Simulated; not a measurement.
# Mg2C2O6, a composed functional: a self-consistent calculation at fixed positions

Program: an electronic-structure code (development build), plane waves with its own PAW datasets. The cell matches entry 9000972 of the Crystallography Open Database, at 0.978 times its volume per atom.

## Input

Lengths are in Å, energies in eV and positions fractional. Keys for the starting density, mixing and convergence are left out.

```yaml
crystal:
  lattice:
    - [2.30203438, 1.32907625, 4.98385729]
    - [-2.30203438, 1.32907625, 4.98385729]
    - [0.0, -2.65816242, 4.98385729]
  atoms:
    - { symbol: Mg, position: [0.0, 0.0, 0.0] }
    - { symbol: Mg, position: [0.5, 0.5, 0.5] }
    - { symbol: C, position: [0.25, 0.25, 0.25] }
    - { symbol: C, position: [0.75, 0.75, 0.75] }
    - { symbol: O, position: [0.5275, 0.9725, 0.25] }
    - { symbol: O, position: [0.25, 0.5275, 0.9725] }
    - { symbol: O, position: [0.9725, 0.25, 0.5275] }
    - { symbol: O, position: [0.4725, 0.0275, 0.75] }
    - { symbol: O, position: [0.75, 0.4725, 0.0275] }
    - { symbol: O, position: [0.0275, 0.75, 0.4725] }
kpoints:
  mp_grid: { grid: [5, 5, 5], shift: [0.0, 0.0, 0.0] }
magnetization:
  spin_polarized: false
scf:
  occupations: { method: cold, width: 0.0101 }
  lower_state_search: "off"
hamiltonian:
  pseudopotentials: { kind: paw }
  xc:
    exchange: { pbe: { weight: 1.0, kappa: 0.979, mu: 0.1212 } }
    correlation: pbe
basis:
  ecutwfc: 420
```

## Result

- Free energy: -7675.1753 eV per cell, -767.5175 eV per atom (its zero depends on the PAW datasets)
- Energy extrapolated to zero smearing: -7675.1753 eV per cell
- Valence electrons: 64
- k-points at the start of the run: 19
- Spin: not polarised

Electrons near each atom are the smooth valence density's integral over a sphere (radii in Å: Mg 1.40, C 1.06, O 0.95). The spheres may overlap, only waves up to 11 Å⁻¹ are summed, and the values aren't ionic charges.

| Atom | Electrons |
|---|---|
| Mg 1 | 9.53 |
| Mg 2 | 9.53 |
| C 3 | 6.07 |
| C 4 | 6.07 |
| O 5 | 6.02 |
| O 6 | 6.02 |
| O 7 | 6.02 |
| O 8 | 6.02 |
| O 9 | 6.02 |
| O 10 | 6.02 |

Long-wave Fourier components of the smooth valence density, as its integral over the cell times exp(-iG·r), in electrons:

| h k l | d, Å | Re | Im |
|---|---|---|---|
| 1 1 0 | 3.518 | 4.07 | 0.00 |
| 0 1 1 | 3.518 | 4.07 | 0.00 |
| 1 0 1 | 3.518 | 4.07 | 0.00 |
| 1 2 1 | 2.727 | 22.6 | 0.00 |
| 2 1 1 | 2.727 | 22.6 | 0.00 |
| 1 1 2 | 2.727 | 22.6 | 0.00 |
| 2 2 2 | 2.492 | -13.6 | 0.00 |
| 0 1 -1 | 2.302 | 6.00 | 0.00 |
| 1 0 -1 | 2.302 | 6.00 | 0.00 |
| 1 -1 0 | 2.302 | 6.00 | 0.00 |
| 1 2 0 | 2.090 | -14.9 | 0.00 |
| 0 2 1 | 2.090 | 14.9 | 0.00 |
| 2 1 0 | 2.090 | 14.9 | 0.00 |
| 0 1 2 | 2.090 | -14.9 | 0.00 |

This state isn't known to be the ground state.
